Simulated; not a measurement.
# Co2F6K2, PBE: a self-consistent calculation at fixed positions

Program: an electronic-structure code (development build), plane waves with its own PAW datasets. The cell is a known structure type with other elements put in, at an estimated volume. It was generated, and needn't be a real material.

## Input

Lengths are in Å, energies in eV and positions fractional. Keys for the starting density, mixing and convergence are left out.

```yaml
crystal:
  lattice:
    - [0.0, 4.20156674, 4.20156674]
    - [4.20156674, 0.0, 4.20156674]
    - [4.20156674, 4.20156674, 0.0]
  symmetry: { detect: false, time_reversal: true }
  atoms:
    - { symbol: Co, position: [0.0, 0.0, 0.0], spin: 3.0 }
    - { symbol: Co, position: [0.5, 0.5, 0.5], spin: -3.0 }
    - { symbol: F, position: [0.75, 0.25, 0.25] }
    - { symbol: F, position: [0.25, 0.75, 0.75] }
    - { symbol: F, position: [0.25, 0.75, 0.25] }
    - { symbol: F, position: [0.75, 0.25, 0.75] }
    - { symbol: F, position: [0.25, 0.25, 0.75] }
    - { symbol: F, position: [0.75, 0.75, 0.25] }
    - { symbol: K, position: [0.25, 0.25, 0.25] }
    - { symbol: K, position: [0.75, 0.75, 0.75] }
kpoints:
  mp_grid: { grid: [4, 4, 4], shift: [0.0, 0.0, 0.0] }
magnetization:
  spin_polarized: true
scf:
  occupations: { method: fermi_dirac }
hamiltonian:
  pseudopotentials: { kind: paw }
  xc: pbe
basis:
  ecutwfc: 420
```

## Result

- Free energy: -18183.3225 eV per cell, -1818.3323 eV per atom (its zero depends on the PAW datasets)
- Energy extrapolated to zero smearing: -18183.2931 eV per cell
- Valence electrons: 94
- k-points at the start of the run: 36
- Spin: collinear
- Total spin moment of the cell: about 0.0 μB

Electrons near each atom are the smooth valence density's integral over a sphere (radii in Å: Co 1.39, F 0.96, K 1.40). The spheres may overlap, only waves up to 11 Å⁻¹ are summed, and the values aren't ionic charges. The spin moments are the program's own, from other spheres that don't overlap.

| Atom | Electrons | Spin moment, μB |
|---|---|---|
| Co 1 | 16.23 | 2.52 |
| Co 2 | 16.23 | -2.52 |
| F 3 | 6.69 | 0.00 |
| F 4 | 6.69 | 0.00 |
| F 5 | 6.69 | 0.00 |
| F 6 | 6.69 | 0.00 |
| F 7 | 6.69 | 0.00 |
| F 8 | 6.69 | 0.00 |
| K 9 | 7.82 | 0.00 |
| K 10 | 7.82 | 0.00 |

Long-wave Fourier components of the smooth valence density, as its integral over the cell times exp(-iG·r), in electrons:

| h k l | d, Å | Re | Im |
|---|---|---|---|
| 0 1 1 | 4.202 | 27.9 | 0.00 |
| 1 0 1 | 4.202 | 27.9 | 0.00 |
| 1 1 0 | 4.202 | 27.9 | 0.00 |
| 0 1 -1 | 2.971 | 23.7 | 0.00 |
| 1 0 -1 | 2.971 | 23.7 | 0.00 |
| 1 1 2 | 2.971 | 23.7 | 0.00 |
| 1 2 1 | 2.971 | 23.7 | 0.00 |
| 1 -1 0 | 2.971 | 23.8 | 0.00 |
| 2 1 1 | 2.971 | 23.7 | 0.00 |
| 0 1 2 | 2.534 | -0.04 | 0.00 |
| 0 2 1 | 2.534 | 0.03 | 0.00 |
| 1 0 2 | 2.534 | 0.04 | 0.00 |
| 1 2 0 | 2.534 | 0.07 | 0.00 |
| 1 2 2 | 2.534 | 0.04 | 0.00 |

This state isn't known to be the ground state.
